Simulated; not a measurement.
# AgLi2Pb, a composed functional: a self-consistent calculation at fixed positions

Program: an electronic-structure code (development build), plane waves with its own PAW datasets. The cell matches entry 1509444 of the Crystallography Open Database, at 0.971 times its volume per atom.

## Input

Lengths are in Å, energies in eV and positions fractional. Keys for the starting density, mixing and convergence are left out.

```yaml
crystal:
  lattice:
    - [0.0, 3.30658068, 3.30658068]
    - [3.30658068, 0.0, 3.30658068]
    - [3.30658068, 3.30658068, 0.0]
  atoms:
    - { symbol: Ag, position: [0.75, 0.75, 0.75] }
    - { symbol: Li, position: [0.25, 0.25, 0.25] }
    - { symbol: Pb, position: [0.0, 0.0, 0.0] }
    - { symbol: Li, position: [0.5, 0.5, 0.5] }
kpoints:
  mp_grid: { grid: [5, 5, 5], shift: [0.0, 0.0, 0.0] }
magnetization:
  spin_polarized: false
scf:
  occupations: { method: fermi_dirac }
  lower_state_search: "off"
hamiltonian:
  pseudopotentials: { kind: paw }
  xc: { exchange: r2scan, correlation: pbesol }
basis:
  ecutwfc: 500
```

## Result

- Free energy: -19960.1805 eV per cell, -4990.0451 eV per atom (its zero depends on the PAW datasets)
- Energy extrapolated to zero smearing: -19960.1648 eV per cell
- Valence electrons: 39
- k-points at the start of the run: 10
- Spin: not polarised

Electrons near each atom are the smooth valence density's integral over a sphere (radii in Å: Ag 1.40, Li 1.40, Pb 1.40). The spheres may overlap, only waves up to 11 Å⁻¹ are summed, and the values aren't ionic charges.

| Atom | Electrons |
|---|---|
| Ag 1 | 18.14 |
| Li 2 | 2.67 |
| Pb 3 | 12.18 |
| Li 4 | 2.60 |

Long-wave Fourier components of the smooth valence density, as the integral over the cell of the density times exp(-iG·r), in electrons:

| h k l | d, Å | Re | Im |
|---|---|---|---|
| 0 0 1 | 3.818 | 7.25 | 12.6 |
| 0 1 0 | 3.818 | 7.25 | 12.6 |
| 1 0 0 | 3.818 | 7.25 | 12.6 |
| 1 1 1 | 3.818 | 7.25 | -12.6 |
| 0 1 1 | 3.307 | -5.24 | 0.00 |
| 1 0 1 | 3.307 | -5.24 | 0.00 |
| 1 1 0 | 3.307 | -5.24 | 0.00 |
| 0 1 -1 | 2.338 | 18.7 | 0.00 |
| 1 0 -1 | 2.338 | 18.7 | 0.00 |
| 1 1 2 | 2.338 | 18.7 | 0.00 |
| 1 2 1 | 2.338 | 18.7 | 0.00 |
| 1 -1 0 | 2.338 | 18.7 | 0.00 |
| 2 1 1 | 2.338 | 18.7 | 0.00 |
| 0 1 2 | 1.994 | 2.72 | -6.82 |

This state isn't known to be the ground state.
